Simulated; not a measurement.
# PtGa2, PBE: a self-consistent calculation at fixed positions

Program: an electronic-structure code (development build), plane waves with its own PAW datasets. The cell is strained, with displaced atoms. It was generated, and needn't be a real material.

## Input

Lengths are in Å, energies in eV and positions fractional. Keys for the starting density, mixing and convergence are left out.

```yaml
crystal:
  lattice:
    - [-0.111449, 2.884189, 2.820703]
    - [3.043192, -0.181244, 2.890498]
    - [2.9364, 2.847192, -0.074452]
  atoms:
    - { symbol: Pt, position: [0.932537, 0.00089, 0.080822] }
    - { symbol: Ga, position: [0.182371, 0.290526, 0.203709] }
    - { symbol: Ga, position: [0.762856, 0.789991, 0.760671] }
kpoints:
  mp_grid: { grid: [5, 5, 5], shift: [0.0, 0.0, 0.0] }
magnetization:
  spin_polarized: false
scf:
  occupations: { method: fermi_dirac }
  lower_state_search: "off"
hamiltonian:
  pseudopotentials: { kind: paw }
  xc: pbe
basis:
  ecutwfc: 420
```

## Result

- Free energy: -20089.4166 eV per cell, -6696.4722 eV per atom (its zero depends on the PAW datasets)
- Energy extrapolated to zero smearing: -20089.3989 eV per cell
- Valence electrons: 44
- k-points at the start of the run: 63
- Spin: not polarised

Electrons near each atom are the smooth valence density's integral over a sphere (radii in Å: Pt 1.40, Ga 1.40). The spheres may overlap, only waves up to 11 Å⁻¹ are summed, and the values aren't ionic charges.

| Atom | Electrons |
|---|---|
| Pt 1 | 17.41 |
| Ga 2 | 12.47 |
| Ga 3 | 12.45 |

Long-wave Fourier components of the smooth valence density, as its integral over the cell times exp(-iG·r), in electrons:

| h k l | d, Å | Re | Im |
|---|---|---|---|
| 0 1 0 | 3.557 | 12.5 | -0.04 |
| 1 0 0 | 3.443 | 15.9 | 5.87 |
| 0 0 1 | 3.397 | 13.9 | -5.54 |
| 1 1 1 | 3.280 | 3.77 | -1.33 |
| 0 1 1 | 3.039 | -8.19 | -2.92 |
| 1 0 1 | 2.948 | -4.96 | -5.49 |
| 1 1 0 | 2.890 | -7.53 | 5.67 |
| 1 -1 0 | 2.197 | 19.9 | 9.00 |
| 0 1 -1 | 2.117 | 19.4 | -1.76 |
| 1 0 -1 | 2.099 | 18.5 | 6.36 |
| 1 2 1 | 2.090 | 19.4 | -3.51 |
| 1 1 2 | 2.043 | 16.8 | -2.01 |
| 2 1 1 | 2.015 | 16.6 | 4.23 |
| 0 2 1 | 1.864 | 2.63 | -1.93 |

This state isn't known to be the ground state.
